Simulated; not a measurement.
# Al16N15, PBE: a self-consistent calculation at fixed positions

Program: an electronic-structure code (development build), plane waves with its own PAW datasets. The cell is a crystal's, with a point defect. It was generated, and needn't be a real material.

## Input

Lengths are in Å, energies in eV and positions fractional. Keys for the starting density, mixing and convergence are left out.

```yaml
crystal:
  lattice:
    - [6.29056183, 0.0, 0.0]
    - [-3.14528092, 5.44778635, 0.0]
    - [0.0, 0.0, 10.15925736]
  atoms:
    - { symbol: Al, position: [0.166666667, 0.833333333, 0.0] }
    - { symbol: Al, position: [0.166666667, 0.833333333, 0.5] }
    - { symbol: Al, position: [0.180084797, 0.340042398, 0.002435391], spin: 0.25 }
    - { symbol: Al, position: [0.166666667, 0.333333333, 0.5] }
    - { symbol: Al, position: [0.659957602, 0.819915203, 0.002435391], spin: 0.25 }
    - { symbol: Al, position: [0.666666667, 0.833333333, 0.5] }
    - { symbol: Al, position: [0.659957602, 0.340042398, 0.002435391], spin: 0.25 }
    - { symbol: Al, position: [0.666666667, 0.333333333, 0.5] }
    - { symbol: Al, position: [0.333333333, 0.666666667, 0.25] }
    - { symbol: Al, position: [0.333333333, 0.666666667, 0.75] }
    - { symbol: Al, position: [0.333333333, 0.166666667, 0.25] }
    - { symbol: Al, position: [0.333333333, 0.166666667, 0.75] }
    - { symbol: Al, position: [0.833333333, 0.666666667, 0.25] }
    - { symbol: Al, position: [0.833333333, 0.666666667, 0.75] }
    - { symbol: Al, position: [0.833333333, 0.166666667, 0.25] }
    - { symbol: Al, position: [0.833333333, 0.166666667, 0.742403701], spin: 0.25 }
    - { symbol: "N", position: [0.166666667, 0.833333333, 0.1895] }
    - { symbol: "N", position: [0.166666667, 0.833333333, 0.6895] }
    - { symbol: "N", position: [0.166666667, 0.333333333, 0.1895] }
    - { symbol: "N", position: [0.166666667, 0.333333333, 0.6895] }
    - { symbol: "N", position: [0.666666667, 0.833333333, 0.1895] }
    - { symbol: "N", position: [0.666666667, 0.833333333, 0.6895] }
    - { symbol: "N", position: [0.666666667, 0.333333333, 0.1895] }
    - { symbol: "N", position: [0.666666667, 0.333333333, 0.6895] }
    - { symbol: "N", position: [0.333333333, 0.666666667, 0.4395] }
    - { symbol: "N", position: [0.333333333, 0.666666667, 0.9395] }
    - { symbol: "N", position: [0.333333333, 0.166666667, 0.4395] }
    - { symbol: "N", position: [0.333333333, 0.166666667, 0.9395] }
    - { symbol: "N", position: [0.833333333, 0.666666667, 0.4395] }
    - { symbol: "N", position: [0.833333333, 0.666666667, 0.9395] }
    - { symbol: "N", position: [0.833333333, 0.166666667, 0.4395] }
kpoints:
  mp_grid: { grid: [4, 4, 2], shift: [0.0, 0.0, 0.0] }
magnetization:
  spin_polarized: true
scf:
  occupations: { method: fermi_dirac }
hamiltonian:
  pseudopotentials: { kind: paw }
  xc: pbe
basis:
  ecutwfc: 420
total_charge: 2
```

## Result

- Free energy: -14414.9407 eV per cell, -464.9981 eV per atom (its zero depends on the PAW datasets)
- Energy extrapolated to zero smearing: -14414.8552 eV per cell
- Valence electrons: 121
- k-points at the start of the run: 8
- Spin: collinear, with every site's spin moment under 0.01 μB

Electrons near each atom are the smooth valence density's integral over a sphere (radii in Å: Al 1.40, N 1.02). The spheres may overlap, only waves up to 11 Å⁻¹ are summed, and the values aren't ionic charges.

| Atom | Electrons |
|---|---|
| Al 1 | 3.18 |
| Al 2 | 3.18 |
| Al 3 | 2.90 |
| Al 4 | 3.18 |
| Al 5 | 2.90 |
| Al 6 | 3.18 |
| Al 7 | 2.90 |
| Al 8 | 3.18 |
| Al 9 | 3.19 |
| Al 10 | 3.19 |
| Al 11 | 3.19 |
| Al 12 | 3.19 |
| Al 13 | 3.19 |
| Al 14 | 3.19 |
| Al 15 | 3.18 |
| Al 16 | 2.91 |
| N 17 | 5.10 |
| N 18 | 5.10 |
| N 19 | 5.09 |
| N 20 | 5.09 |
| N 21 | 5.09 |
| N 22 | 5.09 |
| N 23 | 5.09 |
| N 24 | 5.09 |
| N 25 | 5.09 |
| N 26 | 5.10 |
| N 27 | 5.09 |
| N 28 | 5.10 |
| N 29 | 5.09 |
| N 30 | 5.10 |
| N 31 | 5.09 |

Long-wave Fourier components of the smooth valence density, as its integral over the cell times exp(-iG·r), in electrons:

| h k l | d, Å | Re | Im |
|---|---|---|---|
| 0 0 1 | 10.159 | -4.81 | -1.99 |
| 0 1 0 | 5.448 | -2.54 | 4.24 |
| 1 0 0 | 5.448 | -2.54 | -4.24 |
| 1 -1 0 | 5.448 | 2.54 | -4.24 |
| 0 0 2 | 5.080 | -3.41 | -3.53 |
| 0 1 1 | 4.801 | -3.85 | 3.00 |
| 0 1 -1 | 4.801 | -0.88 | 4.68 |
| 1 0 1 | 4.801 | -0.88 | -4.68 |
| 1 0 -1 | 4.801 | -3.85 | -3.00 |
| 1 -1 1 | 4.801 | 3.85 | -3.00 |
| 1 -1 -1 | 4.801 | 0.88 | -4.68 |
| 0 1 2 | 3.715 | -4.17 | 1.14 |
| 0 1 -2 | 3.715 | 0.89 | 4.11 |
| 1 0 2 | 3.715 | 0.89 | -4.11 |

This state isn't known to be the ground state.
